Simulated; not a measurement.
# Nb10Cs3ORe2, PBE: a self-consistent calculation at fixed positions

Program: an electronic-structure code (development build), plane waves with its own PAW datasets. The cell is disordered. It was generated, and needn't be a real material.

## Input

Lengths are in Å, energies in eV and positions fractional. Keys for the starting density, mixing and convergence are left out.

```yaml
crystal:
  lattice:
    - [7.268891, -1.482567, -0.033635]
    - [0.687915, 8.009686, 1.15593]
    - [-0.61132, 0.626491, 6.88981]
  atoms:
    - { symbol: Nb, position: [0.482578, 0.938834, 0.369208] }
    - { symbol: Nb, position: [0.654849, 0.884596, 0.049604] }
    - { symbol: Cs, position: [0.037082, 0.550189, 0.777919] }
    - { symbol: O, position: [0.666941, 0.14511, 0.48386] }
    - { symbol: Cs, position: [0.963215, 0.093164, 0.7544] }
    - { symbol: Cs, position: [0.037698, 0.907695, 0.328276] }
    - { symbol: Nb, position: [0.941699, 0.409443, 0.368716] }
    - { symbol: Nb, position: [0.325406, 0.894204, 0.760197] }
    - { symbol: Nb, position: [0.534739, 0.504986, 0.005941] }
    - { symbol: Nb, position: [0.329034, 0.165505, 0.041871] }
    - { symbol: Nb, position: [0.679054, 0.762959, 0.705164] }
    - { symbol: Nb, position: [0.586226, 0.474856, 0.420253] }
    - { symbol: Nb, position: [0.706641, 0.204477, 0.152633] }
    - { symbol: Nb, position: [0.256378, 0.588899, 0.202921] }
    - { symbol: Re, position: [0.576691, 0.228382, 0.76224] }
    - { symbol: Re, position: [0.297697, 0.217331, 0.485489] }
kpoints:
  mp_grid: { grid: [3, 3, 3], shift: [0.0, 0.0, 0.5] }
magnetization:
  spin_polarized: false
scf:
  occupations: { method: fermi_dirac }
  lower_state_search: "off"
hamiltonian:
  pseudopotentials: { kind: paw }
  xc: pbe
basis:
  ecutwfc: 420
```

## Result

- Free energy: -84816.7620 eV per cell, -5301.0476 eV per atom (its zero depends on the PAW datasets)
- Energy extrapolated to zero smearing: -84816.3900 eV per cell
- Valence electrons: 193
- k-points at the start of the run: 14
- Spin: not polarised

Electrons near each atom are the smooth valence density's integral over a sphere (radii in Å: Nb 1.40, Cs 1.40, O 0.95, Re 1.40). The spheres may overlap, only waves up to 11 Å⁻¹ are summed, and the values aren't ionic charges.

| Atom | Electrons |
|---|---|
| Nb 1 | 11.32 |
| Nb 2 | 11.24 |
| Cs 3 | 6.73 |
| O 4 | 5.54 |
| Cs 5 | 6.79 |
| Cs 6 | 6.75 |
| Nb 7 | 11.21 |
| Nb 8 | 11.16 |
| Nb 9 | 11.25 |
| Nb 10 | 11.25 |
| Nb 11 | 11.27 |
| Nb 12 | 11.24 |
| Nb 13 | 11.42 |
| Nb 14 | 11.17 |
| Re 15 | 13.49 |
| Re 16 | 13.37 |

Long-wave Fourier components of the smooth valence density, as its integral over the cell times exp(-iG·r), in electrons:

| h k l | d, Å | Re | Im |
|---|---|---|---|
| 0 1 0 | 7.883 | 9.41 | -21.1 |
| 1 0 0 | 7.342 | -45.2 | 7.01 |
| 0 0 1 | 6.746 | -4.61 | -7.57 |
| 0 1 1 | 5.768 | -5.62 | 20.5 |
| 1 -1 0 | 5.642 | -11.0 | -8.02 |
| 1 0 -1 | 5.195 | -4.90 | 4.66 |
| 1 1 0 | 5.139 | -8.92 | 3.44 |
| 1 -1 -1 | 4.885 | -6.67 | 0.58 |
| 1 0 1 | 4.768 | -12.6 | 0.42 |
| 0 1 -1 | 4.659 | 6.97 | -3.44 |
| 1 1 1 | 4.252 | 12.8 | 4.33 |
| 0 2 0 | 3.942 | 0.38 | -0.03 |
| 1 1 -1 | 3.941 | 3.37 | 15.8 |
| 1 -1 1 | 3.926 | 13.5 | 14.9 |

This state isn't known to be the ground state.
